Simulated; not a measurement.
# PGe3Au4Li2, r2SCAN: a self-consistent calculation at fixed positions

Program: an electronic-structure code (development build), plane waves with its own PAW datasets. The cell is a crystal's, with a point defect. It was generated, and needn't be a real material.

## Input

Lengths are in Å, energies in eV and positions fractional. Keys for the starting density, mixing and convergence are left out.

```yaml
crystal:
  lattice:
    - [-2.04859, 2.038113, 5.03127]
    - [4.086125, 0.006833, -0.007281]
    - [0.013665, 8.167324, -0.000491]
  atoms:
    - { symbol: P, position: [0.74604, 0.321388, 0.31801] }
    - { symbol: Ge, position: [0.7078, 0.365477, 0.805916] }
    - { symbol: Ge, position: [0.268524, 0.558859, 0.171847] }
    - { symbol: Ge, position: [0.250518, 0.639156, 0.671445] }
    - { symbol: Au, position: [0.500343, 0.28825, 0.64527] }
    - { symbol: Au, position: [0.507695, 0.242027, 0.114081] }
    - { symbol: Au, position: [0.494313, 0.706857, 0.876943] }
    - { symbol: Au, position: [0.526461, 0.7661, 0.340615] }
    - { symbol: Li, position: [0.025426, 0.056639, 0.007385] }
    - { symbol: Li, position: [0.020401, 0.996756, 0.509118] }
kpoints:
  mp_grid: { grid: [4, 5, 3], shift: [0.5, 0.0, 0.5] }
magnetization:
  spin_polarized: false
scf:
  occupations: { method: fermi_dirac }
  lower_state_search: "off"
hamiltonian:
  pseudopotentials: { kind: paw }
  xc: r2scan
basis:
  ecutwfc: 500
```

## Result

- Free energy: -66725.8920 eV per cell, -6672.5892 eV per atom (its zero depends on the PAW datasets)
- Energy extrapolated to zero smearing: -66725.8369 eV per cell
- Valence electrons: 129
- k-points at the start of the run: 30
- Spin: not polarised

Electrons near each atom are the smooth valence density's integral over a sphere (radii in Å: P 1.39, Ge 1.40, Au 1.40, Li 1.40). The spheres may overlap, only waves up to 11 Å⁻¹ are summed, and the values aren't ionic charges.

| Atom | Electrons |
|---|---|
| P 1 | 5.08 |
| Ge 2 | 14.56 |
| Ge 3 | 13.93 |
| Ge 4 | 13.34 |
| Au 5 | 18.63 |
| Au 6 | 18.48 |
| Au 7 | 18.63 |
| Au 8 | 18.40 |
| Li 9 | 2.48 |
| Li 10 | 2.40 |

Long-wave Fourier components of the smooth valence density, as its integral over the cell times exp(-iG·r), in electrons:

| h k l | d, Å | Re | Im |
|---|---|---|---|
| 0 0 1 | 7.567 | 8.26 | 8.21 |
| 1 0 1 | 5.181 | -11.5 | -0.44 |
| 1 0 0 | 5.028 | -62.9 | -6.72 |
| 1 -1 0 | 3.790 | -9.34 | 7.36 |
| 0 0 2 | 3.784 | -25.1 | -10.2 |
| 1 0 2 | 3.783 | -13.9 | 0.39 |
| 0 1 0 | 3.781 | -26.5 | 0.91 |
| 1 0 -1 | 3.608 | -1.10 | 2.95 |
| 0 1 1 | 3.598 | 0.98 | -14.2 |
| 1 -1 1 | 3.593 | 14.5 | -3.73 |
| 1 -1 -1 | 3.216 | -13.2 | 3.27 |
| 0 1 -1 | 3.201 | -9.46 | 4.38 |
| 0 1 2 | 2.893 | -11.5 | 4.18 |
| 1 -1 2 | 2.884 | -12.2 | -0.03 |

This state isn't known to be the ground state.
